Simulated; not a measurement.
# Si4Hf4Pt4, r2SCAN: a self-consistent calculation at fixed positions

Program: an electronic-structure code (development build), plane waves with its own PAW datasets. The cell is disordered. It was generated, and needn't be a real material.

## Input

Lengths are in Å, energies in eV and positions fractional. Keys for the starting density, mixing and convergence are left out.

```yaml
crystal:
  lattice:
    - [6.704283, -0.433991, 0.641287]
    - [0.923447, 5.952703, -0.480256]
    - [0.915686, 0.194385, 5.337321]
  atoms:
    - { symbol: Si, position: [0.846109, 0.15069, 0.339943] }
    - { symbol: Si, position: [0.08342, 0.460181, 0.214268] }
    - { symbol: Si, position: [0.420263, 0.123602, 0.237524] }
    - { symbol: Si, position: [0.040258, 0.15247, 0.615272] }
    - { symbol: Hf, position: [0.359856, 0.706007, 0.29715] }
    - { symbol: Hf, position: [0.951211, 0.725304, 0.615612] }
    - { symbol: Hf, position: [0.447704, 0.972544, 0.727315] }
    - { symbol: Hf, position: [0.773643, 0.442395, 0.013226] }
    - { symbol: Pt, position: [0.533969, 0.371451, 0.514382] }
    - { symbol: Pt, position: [0.753728, 0.03437, 0.951257] }
    - { symbol: Pt, position: [0.731933, 0.800268, 0.30112] }
    - { symbol: Pt, position: [0.090658, 0.83743, 0.023431] }
kpoints:
  mp_grid: { grid: [3, 3, 4], shift: [0.0, 0.0, 0.0] }
magnetization:
  spin_polarized: false
scf:
  occupations: { method: fermi_dirac, width: 0.1008 }
  lower_state_search: "off"
hamiltonian:
  pseudopotentials: { kind: paw }
  xc: r2scan
basis:
  ecutwfc: 500
```

## Result

- Free energy: -115635.3401 eV per cell, -9636.2783 eV per atom (its zero depends on the PAW datasets)
- Energy extrapolated to zero smearing: -115635.2268 eV per cell
- Valence electrons: 192
- k-points at the start of the run: 19
- Spin: not polarised

Electrons near each atom are the smooth valence density's integral over a sphere (radii in Å: Si 1.40, Hf 1.40, Pt 1.40). The spheres may overlap, only waves up to 11 Å⁻¹ are summed, and the values aren't ionic charges.

| Atom | Electrons |
|---|---|
| Si 1 | 4.15 |
| Si 2 | 3.58 |
| Si 3 | 3.66 |
| Si 4 | 3.55 |
| Hf 5 | 24.27 |
| Hf 6 | 24.34 |
| Hf 7 | 24.01 |
| Hf 8 | 24.31 |
| Pt 9 | 17.22 |
| Pt 10 | 17.80 |
| Pt 11 | 17.78 |
| Pt 12 | 17.35 |

Long-wave Fourier components of the smooth valence density, as the integral over the cell of the density times exp(-iG·r), in electrons:

| h k l | d, Å | Re | Im |
|---|---|---|---|
| 1 0 0 | 6.493 | -10.2 | 30.0 |
| 0 1 0 | 6.019 | 11.4 | 47.0 |
| 0 0 1 | 5.230 | 2.73 | -2.63 |
| 1 0 1 | 4.720 | 15.6 | 25.2 |
| 1 1 0 | 4.622 | 8.68 | 9.60 |
| 1 -1 0 | 4.231 | -23.9 | -28.3 |
| 0 1 -1 | 4.027 | -7.03 | -35.4 |
| 0 1 1 | 3.872 | 22.1 | 10.3 |
| 1 1 1 | 3.767 | 3.00 | -44.1 |
| 1 -1 1 | 3.664 | 10.5 | -13.5 |
| 1 0 -1 | 3.635 | 21.1 | 13.1 |
| 2 0 0 | 3.246 | 2.93 | 28.0 |
| 1 1 -1 | 3.223 | 23.2 | 7.74 |
| 2 0 1 | 3.152 | -45.3 | 21.8 |

This state isn't known to be the ground state.
